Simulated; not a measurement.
# LaNi2Sr, PBE: a self-consistent calculation at fixed positions

Program: an electronic-structure code (development build), plane waves with its own PAW datasets. The cell is a known structure type with other elements put in, at an estimated volume. It was generated, and needn't be a real material.

## Input

Lengths are in Å, energies in eV and positions fractional. Keys for the starting density, mixing and convergence are left out.

```yaml
crystal:
  lattice:
    - [4.36464922, 0.0, 0.0]
    - [-2.18232461, 3.77989904, 0.0]
    - [-2.18232461, 1.25996298, 5.44402192]
  atoms:
    - { symbol: La, position: [0.0, 0.0, 0.0] }
    - { symbol: Ni, position: [0.19763, 0.80237, 0.59289], spin: 2, spin_axis: [-0.00333, 0.68915, 0.72461] }
    - { symbol: Ni, position: [0.80237, 0.19763, 0.40711], spin: 2, spin_axis: [-0.5514, -0.3404, 0.76163] }
    - { symbol: Sr, position: [0.5, 0.5, 0.5] }
kpoints:
  mp_grid: { grid: [5, 5, 4], shift: [0.0, 0.0, 0.0] }
magnetization:
  noncollinear: true
  spin_orbit: false
scf:
  occupations: { method: fermi_dirac }
hamiltonian:
  pseudopotentials: { kind: paw }
  xc: pbe
basis:
  ecutwfc: 420
```

## Result

- Free energy: -21472.4035 eV per cell, -5368.1009 eV per atom (its zero depends on the PAW datasets)
- Energy extrapolated to zero smearing: -21472.3596 eV per cell
- Valence electrons: 57
- k-points at the start of the run: 33
- Spin: spinor wavefunctions, with every site's spin moment under 0.01 μB

Electrons near each atom are the smooth valence density's integral over a sphere (radii in Å: La 1.40, Ni 1.38, Sr 1.40). The spheres may overlap, only waves up to 11 Å⁻¹ are summed, and the values aren't ionic charges.

| Atom | Electrons |
|---|---|
| La 1 | 8.15 |
| Ni 2 | 17.65 |
| Ni 3 | 17.65 |
| Sr 4 | 8.59 |

Long-wave Fourier components of the smooth valence density, as its integral over the cell times exp(-iG·r), in electrons:

| h k l | d, Å | Re | Im |
|---|---|---|---|
| 0 0 1 | 5.444 | -27.3 | 0.00 |
| 0 1 0 | 3.683 | 9.23 | 0.00 |
| 1 0 0 | 3.683 | 9.23 | 0.00 |
| 1 -1 -1 | 3.683 | 9.23 | 0.00 |
| 1 -1 0 | 3.430 | -12.7 | 0.00 |
| 0 1 1 | 3.430 | -12.7 | 0.00 |
| 1 0 -1 | 3.430 | -12.7 | 0.00 |
| 0 1 -1 | 2.774 | 14.3 | 0.00 |
| 1 -1 -2 | 2.774 | 14.3 | 0.00 |
| 1 0 1 | 2.774 | 14.3 | 0.00 |
| 0 0 2 | 2.722 | 17.6 | 0.00 |
| 0 1 2 | 2.471 | 23.4 | 0.00 |
| 1 0 -2 | 2.471 | 23.4 | 0.00 |
| 1 -1 1 | 2.471 | 23.4 | 0.00 |

This state isn't known to be the ground state.
